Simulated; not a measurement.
# TmF2, PBEsol +U with spin-orbit coupling: a self-consistent calculation at fixed positions

Program: an electronic-structure code (development build), plane waves with its own PAW datasets. The cell is a known structure type with other elements put in, at an estimated volume, with no exact symmetry. It was generated, and needn't be a real material.

## Input

Lengths are in Å, energies in eV and positions fractional. Keys for the starting density, mixing and convergence are left out.

```yaml
crystal:
  lattice:
    - [0.0, 2.75114145, 2.75114145]
    - [2.75114145, 0.0, 2.75114145]
    - [2.75114145, 2.75114145, 0.0]
  atoms:
    - { symbol: Tm, position: [0.021858104, 0.999224703, 0.998974763] }
    - { symbol: F, position: [0.254843834, 0.243564239, 0.251845104] }
    - { symbol: F, position: [0.739565248, 0.747080285, 0.769811353] }
kpoints:
  mp_grid: { grid: [6, 6, 6], shift: [0.0, 0.0, 0.0] }
magnetization:
  noncollinear: true
  spin_orbit: true
scf:
  occupations: { method: fermi_dirac }
hamiltonian:
  pseudopotentials: { kind: paw_fr }
  xc: pbesol
  hubbard:
    projectors: all-electron-ortho-atomic
    sites: [{ species: Tm, l: f, u_eff: 3.02 }]
basis:
  ecutwfc: 420
```

## Result

- Free energy: -14415.6565 eV per cell, -4805.2188 eV per atom (its zero depends on the PAW datasets)
- Energy extrapolated to zero smearing: -14415.5853 eV per cell
- Valence electrons: 37
- k-points at the start of the run: 112
- Spin: spinor wavefunctions, with every site's spin moment under 0.01 μB

Electrons near each atom are the smooth valence density's integral over a sphere (radii in Å: Tm 1.40, F 0.96). The spheres may overlap, only waves up to 11 Å⁻¹ are summed, and the values aren't ionic charges.

| Atom | Electrons |
|---|---|
| Tm 1 | 21.00 |
| F 2 | 6.72 |
| F 3 | 6.73 |

Eigenvalues of the Hubbard occupation matrices (spin and orbital together):

- Tm 1 4f: 0.44 0.44 1.00 1.00 1.00 1.00 1.00 1.00 1.00 1.00 1.00 1.00 1.00 1.00

Long-wave Fourier components of the smooth valence density, as its integral over the cell times exp(-iG·r), in electrons:

| h k l | d, Å | Re | Im |
|---|---|---|---|
| 0 0 1 | 3.177 | 17.1 | 0.06 |
| 0 1 0 | 3.177 | 16.6 | 0.08 |
| 1 0 0 | 3.177 | 15.7 | -2.25 |
| 1 1 1 | 3.177 | 16.1 | -2.06 |
| 0 1 1 | 2.751 | 4.69 | 0.57 |
| 1 0 1 | 2.751 | 4.54 | -1.45 |
| 1 1 0 | 2.751 | 4.55 | -2.49 |
| 0 1 -1 | 1.945 | 19.1 | 0.73 |
| 1 0 -1 | 1.945 | 19.0 | -0.98 |
| 1 1 2 | 1.945 | 19.0 | -2.05 |
| 1 2 1 | 1.945 | 19.1 | -1.32 |
| 1 -1 0 | 1.945 | 19.0 | -1.71 |
| 2 1 1 | 1.945 | 18.8 | -3.00 |
| 0 1 2 | 1.659 | 8.73 | 0.25 |

A later search on this cell and these settings reached a state 278 meV per atom lower, so the state above isn't the ground state. An open f shell has many self-consistent states, and a run often ends in a higher one.
